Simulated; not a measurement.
# MnFe2Pd, PBEsol: a self-consistent calculation at fixed positions

Program: an electronic-structure code (development build), plane waves with its own PAW datasets. The cell is a known structure type with other elements put in, at an estimated volume, with no exact symmetry. It was generated, and needn't be a real material.

## Input

Lengths are in Å, energies in eV and positions fractional. Keys for the starting density, mixing and convergence are left out.

```yaml
crystal:
  lattice:
    - [-0.07291178, 2.82583028, 2.93263788]
    - [2.74535166, 0.04911315, 2.92576565]
    - [2.85068228, 3.02102148, -0.03100516]
  atoms:
    - { symbol: Mn, position: [0.012409938, 0.006984321, 0.98454721], spin: 2.49, spin_axis: [0.0, 0.0, 1.0] }
    - { symbol: Fe, position: [0.256678202, 0.249206664, 0.265705475], spin: 2.21, spin_axis: [0.86603, 0.0, -0.5] }
    - { symbol: Pd, position: [0.531889398, 0.50418043, 0.488476579] }
    - { symbol: Fe, position: [0.728473567, 0.744992947, 0.77868099], spin: 2.21, spin_axis: [-0.86603, 0.0, -0.5] }
kpoints:
  mp_grid: { grid: [6, 6, 5], shift: [0.0, 0.5, 0.0] }
magnetization:
  noncollinear: true
  spin_orbit: false
scf:
  occupations: { method: fermi_dirac }
hamiltonian:
  pseudopotentials: { kind: paw }
  xc: pbesol
basis:
  ecutwfc: 420
```

## Result

The moments were held by a constraint that the input above leaves out: spin_locking {"lock_directions": true}.

- Free energy: -19671.9736 eV per cell, -4917.9934 eV per atom (its zero depends on the PAW datasets)
- Energy extrapolated to zero smearing: -19671.8826 eV per cell
- Valence electrons: 65
- k-points at the start of the run: 90
- Spin: spinor wavefunctions
- Total spin moment of the cell: about (0.1, 0.0, -0.4) μB

Electrons near each atom are the smooth valence density's integral over a sphere (radii in Å: Mn 1.40, Fe 1.40, Pd 1.40). The spheres may overlap, only waves up to 11 Å⁻¹ are summed, and the values aren't ionic charges. The spin moments are the program's own, under a smooth weight round each atom that overlaps its neighbours', so an atom can show some of a neighbour's spin and they needn't add up to the total.

| Atom | Electrons | Spin moment (x, y, z), μB |
|---|---|---|
| Mn 1 | 14.83 | -0.01, 0.00, 1.93 |
| Fe 2 | 16.00 | 1.95, 0.00, -1.11 |
| Pd 3 | 17.77 | 0.01, 0.00, -0.16 |
| Fe 4 | 16.02 | -1.87, 0.00, -1.06 |

Long-wave Fourier components of the smooth valence density, as its integral over the cell times exp(-iG·r), in electrons:

| h k l | d, Å | Re | Im |
|---|---|---|---|
| 0 0 1 | 3.468 | -0.60 | 0.04 |
| 1 1 1 | 3.319 | 0.14 | 1.54 |
| 1 0 0 | 3.294 | -3.38 | 1.52 |
| 0 1 0 | 3.273 | -1.77 | -0.16 |
| 1 1 0 | 2.944 | -1.08 | -5.31 |
| 1 0 1 | 2.894 | -0.89 | 0.83 |
| 0 1 1 | 2.832 | -0.82 | 3.74 |
| 0 1 -1 | 2.093 | 32.7 | 0.87 |
| 1 0 -1 | 2.079 | 32.0 | -0.25 |
| 1 1 2 | 2.074 | 32.3 | -3.75 |
| 2 1 1 | 2.036 | 31.4 | -3.85 |
| 1 2 1 | 2.005 | 31.3 | -2.77 |
| 1 -1 0 | 1.978 | 30.9 | -1.03 |
| 1 1 -1 | 1.807 | -1.54 | -0.04 |
